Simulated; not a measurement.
# Al4As4, PBE: a self-consistent calculation at fixed positions

Program: an electronic-structure code (development build), plane waves with its own PAW datasets. The cell is strained, with displaced atoms. It was generated, and needn't be a real material.

## Input

Lengths are in Å, energies in eV and positions fractional. Keys for the starting density, mixing and convergence are left out.

```yaml
crystal:
  lattice:
    - [-5.554637, -0.029064, 0.036804]
    - [-0.036804, 0.010932, 5.593549]
    - [-2.766657, 5.580758, 2.826109]
  atoms:
    - { symbol: Al, position: [0.008233, 0.006795, 0.999033] }
    - { symbol: Al, position: [0.514252, 0.520019, 0.988859] }
    - { symbol: Al, position: [0.256913, 0.748997, 0.504204] }
    - { symbol: Al, position: [0.744759, 0.252919, 0.496256] }
    - { symbol: As, position: [0.61173, 0.1243, 0.254151] }
    - { symbol: As, position: [0.116562, 0.626128, 0.2611] }
    - { symbol: As, position: [0.87387, 0.881895, 0.741493] }
    - { symbol: As, position: [0.367158, 0.361578, 0.751442] }
kpoints:
  mp_grid: { grid: [4, 4, 3], shift: [0.0, 0.0, 0.0] }
magnetization:
  spin_polarized: false
scf:
  occupations: { method: fermi_dirac }
  lower_state_search: "off"
hamiltonian:
  pseudopotentials: { kind: paw }
  xc: pbe
basis:
  ecutwfc: 420
```

## Result

- Free energy: -21577.9508 eV per cell, -2697.2439 eV per atom (its zero depends on the PAW datasets)
- Energy extrapolated to zero smearing: -21577.9507 eV per cell
- Valence electrons: 72
- k-points at the start of the run: 26
- Spin: not polarised

Electrons near each atom are the smooth valence density's integral over a sphere (radii in Å: Al 1.40, As 1.40). The spheres may overlap, only waves up to 11 Å⁻¹ are summed, and the values aren't ionic charges.

| Atom | Electrons |
|---|---|
| Al 1 | 2.31 |
| Al 2 | 2.24 |
| Al 3 | 2.35 |
| Al 4 | 2.35 |
| As 5 | 14.39 |
| As 6 | 14.37 |
| As 7 | 14.41 |
| As 8 | 14.43 |

Long-wave Fourier components of the smooth valence density, as its integral over the cell times exp(-iG·r), in electrons:

| h k l | d, Å | Re | Im |
|---|---|---|---|
| 0 0 1 | 5.590 | -1.86 | 0.14 |
| 0 1 1 | 5.010 | 1.01 | 0.12 |
| 1 0 0 | 4.995 | 0.03 | -0.61 |
| 0 1 0 | 4.994 | 1.26 | -0.90 |
| 1 0 1 | 4.953 | -0.67 | 0.42 |
| 1 1 1 | 3.967 | 0.04 | -1.46 |
| 1 -1 0 | 3.915 | 0.04 | -1.43 |
| 1 1 0 | 3.242 | 0.16 | 42.4 |
| 1 1 2 | 3.228 | 3.94 | -42.5 |
| 1 -1 -1 | 3.222 | 4.75 | -42.4 |
| 1 -1 1 | 3.192 | 1.39 | 42.2 |
| 1 0 -1 | 3.110 | -0.83 | -0.63 |
| 0 1 2 | 3.107 | -0.77 | -0.63 |
| 0 1 -1 | 3.095 | -1.09 | -1.50 |

This state isn't known to be the ground state.
